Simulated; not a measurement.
# Rb4Ag2S8Nb2, PBE: a self-consistent calculation at fixed positions

Program: an electronic-structure code (development build), plane waves with its own PAW datasets. The cell is a slab in vacuum. It was generated, and needn't be a real material.

## Input

Lengths are in Å, energies in eV and positions fractional. Keys for the starting density, mixing and convergence are left out.

```yaml
crystal:
  lattice:
    - [7.306122, 0.0, 0.0]
    - [-2.50539, 5.674755, 0.0]
    - [0.0, 0.0, 20.29214]
  atoms:
    - { symbol: Rb, position: [0.7644, 0.495736, 0.062904] }
    - { symbol: Rb, position: [0.724484, 0.984138, 0.224114] }
    - { symbol: Rb, position: [0.205775, 0.968657, 0.498063] }
    - { symbol: Rb, position: [0.215925, 0.466584, 0.341007] }
    - { symbol: Ag, position: [0.701967, 0.467657, 0.420733] }
    - { symbol: Ag, position: [0.233125, 0.001119, 0.137685] }
    - { symbol: S, position: [0.049066, 0.189403, 0.074822] }
    - { symbol: S, position: [0.446287, 0.800051, 0.070911] }
    - { symbol: S, position: [0.429853, 0.376699, 0.202194] }
    - { symbol: S, position: [0.012213, 0.597753, 0.210611] }
    - { symbol: S, position: [0.900665, 0.289744, 0.493769] }
    - { symbol: S, position: [0.496306, 0.658651, 0.488225] }
    - { symbol: S, position: [0.499374, 0.066827, 0.358881] }
    - { symbol: S, position: [0.946728, 0.89329, 0.358496] }
    - { symbol: Nb, position: [0.696977, 0.989616, 0.429518] }
    - { symbol: Nb, position: [0.230629, 0.484786, 0.141154] }
kpoints:
  mp_grid: { grid: [3, 3, 1], shift: [0.5, 0.0, 0.0] }
magnetization:
  spin_polarized: false
scf:
  occupations: { method: fermi_dirac }
  lower_state_search: "off"
hamiltonian:
  pseudopotentials: { kind: paw }
  xc: pbe
basis:
  ecutwfc: 420
```

## Result

- Free energy: -44586.5797 eV per cell, -2786.6612 eV per atom (its zero depends on the PAW datasets)
- Energy extrapolated to zero smearing: -44586.5796 eV per cell
- Valence electrons: 148
- k-points at the start of the run: 5
- Spin: not polarised

Electrons near each atom are the smooth valence density's integral over a sphere (radii in Å: Rb 1.40, Ag 1.40, S 1.32, Nb 1.40). The spheres may overlap, only waves up to 11 Å⁻¹ are summed, and the values aren't ionic charges.

| Atom | Electrons |
|---|---|
| Rb 1 | 7.44 |
| Rb 2 | 7.45 |
| Rb 3 | 7.45 |
| Rb 4 | 7.46 |
| Ag 5 | 17.98 |
| Ag 6 | 18.04 |
| S 7 | 5.45 |
| S 8 | 5.25 |
| S 9 | 5.45 |
| S 10 | 5.26 |
| S 11 | 5.36 |
| S 12 | 5.34 |
| S 13 | 5.42 |
| S 14 | 5.20 |
| Nb 15 | 11.56 |
| Nb 16 | 11.60 |

Long-wave Fourier components of the smooth valence density, as its integral over the cell times exp(-iG·r), in electrons:

| h k l | d, Å | Re | Im |
|---|---|---|---|
| 0 0 1 | 20.292 | -17.3 | -84.7 |
| 0 0 2 | 10.146 | 21.2 | -8.45 |
| 0 0 3 | 6.764 | -36.0 | -53.6 |
| 1 0 0 | 6.684 | -3.23 | -2.20 |
| 1 0 1 | 6.348 | 0.41 | -30.0 |
| 1 0 -1 | 6.348 | 16.1 | -31.5 |
| 0 1 0 | 5.675 | 0.62 | -3.36 |
| 1 0 2 | 5.582 | -43.8 | 7.54 |
| 1 0 -2 | 5.582 | 35.1 | 25.6 |
| 1 -1 0 | 5.578 | -0.67 | -5.20 |
| 0 1 1 | 5.465 | -1.58 | 0.52 |
| 0 1 -1 | 5.465 | 3.09 | 1.19 |
| 1 -1 1 | 5.378 | 0.71 | -0.62 |
| 1 -1 -1 | 5.378 | 3.65 | 0.86 |

This state isn't known to be the ground state.
